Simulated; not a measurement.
# S2TlCo2, a composed functional: a self-consistent calculation at fixed positions

Program: an electronic-structure code (development build), plane waves with its own PAW datasets. The cell is strained, with displaced atoms. It was generated, and needn't be a real material.

## Input

Lengths are in Å, energies in eV and positions fractional. Keys for the starting density, mixing and convergence are left out.

```yaml
crystal:
  lattice:
    - [0.066184, 3.811625, 0.01558]
    - [3.498826, 0.066184, -0.007023]
    - [1.794666, 1.911926, -6.085281]
  atoms:
    - { symbol: S, position: [0.346794, 0.354808, 0.285559] }
    - { symbol: S, position: [0.685388, 0.695288, 0.684799] }
    - { symbol: Tl, position: [0.995581, 0.979188, 0.016829] }
    - { symbol: Co, position: [0.740895, 0.260424, 0.502596], spin: 3.0 }
    - { symbol: Co, position: [0.25013, 0.744839, 0.50809], spin: 3.0 }
kpoints:
  mp_grid: { grid: [5, 5, 3], shift: [0, 0, 0] }
magnetization:
  spin_polarized: true
scf:
  occupations: { method: fermi_dirac }
hamiltonian:
  pseudopotentials: { kind: paw }
  xc:
    exchange: pbe
    correlation: pbe
    exx: [{ coeff: 0.332, omega: 1.188 }, { coeff: 0.064 }]
basis:
  ecutwfc: 420
```

## Result

- Free energy: -23501.3190 eV per cell, -4700.2638 eV per atom (its zero depends on the PAW datasets)
- Energy extrapolated to zero smearing: -23501.2976 eV per cell
- Valence electrons: 59
- k-points at the start of the run: 38
- Spin: collinear
- Total spin moment of the cell: about 4.1 μB

Electrons near each atom are the smooth valence density's integral over a sphere (radii in Å: S 1.32, Tl 1.40, Co 1.39). The spheres may overlap, only waves up to 11 Å⁻¹ are summed, and the values aren't ionic charges. The spin moments are the program's own, from other spheres that don't overlap.

| Atom | Electrons | Spin moment, μB |
|---|---|---|
| S 1 | 5.64 | 0.11 |
| S 2 | 5.99 | 0.08 |
| Tl 3 | 11.22 | 0.01 |
| Co 4 | 17.44 | 1.78 |
| Co 5 | 17.30 | 1.98 |

Long-wave Fourier components of the smooth valence density, as the integral over the cell of the density times exp(-iG·r), in electrons:

| h k l | d, Å | Re | Im |
|---|---|---|---|
| 0 0 1 | 6.089 | -23.5 | -0.38 |
| 1 0 0 | 3.645 | 4.11 | 0.56 |
| 1 0 1 | 3.627 | 4.79 | -0.62 |
| 0 1 1 | 3.365 | 4.30 | 0.43 |
| 0 1 0 | 3.357 | 3.40 | 1.47 |
| 0 0 2 | 3.045 | 27.9 | -3.98 |
| 1 0 -1 | 2.790 | 11.0 | -0.02 |
| 1 0 2 | 2.766 | 8.78 | -0.71 |
| 0 1 2 | 2.655 | 9.33 | -0.34 |
| 0 1 -1 | 2.644 | 11.2 | 0.43 |
| 1 1 1 | 2.624 | -13.5 | 0.12 |
| 1 -1 0 | 2.531 | -13.4 | -1.39 |
| 1 1 0 | 2.412 | 25.7 | 1.57 |
| 1 1 2 | 2.408 | 27.1 | -1.45 |

This state isn't known to be the ground state. A hybrid can settle in a wrong state on a partly filled d or f shell, so these values are doubtful.
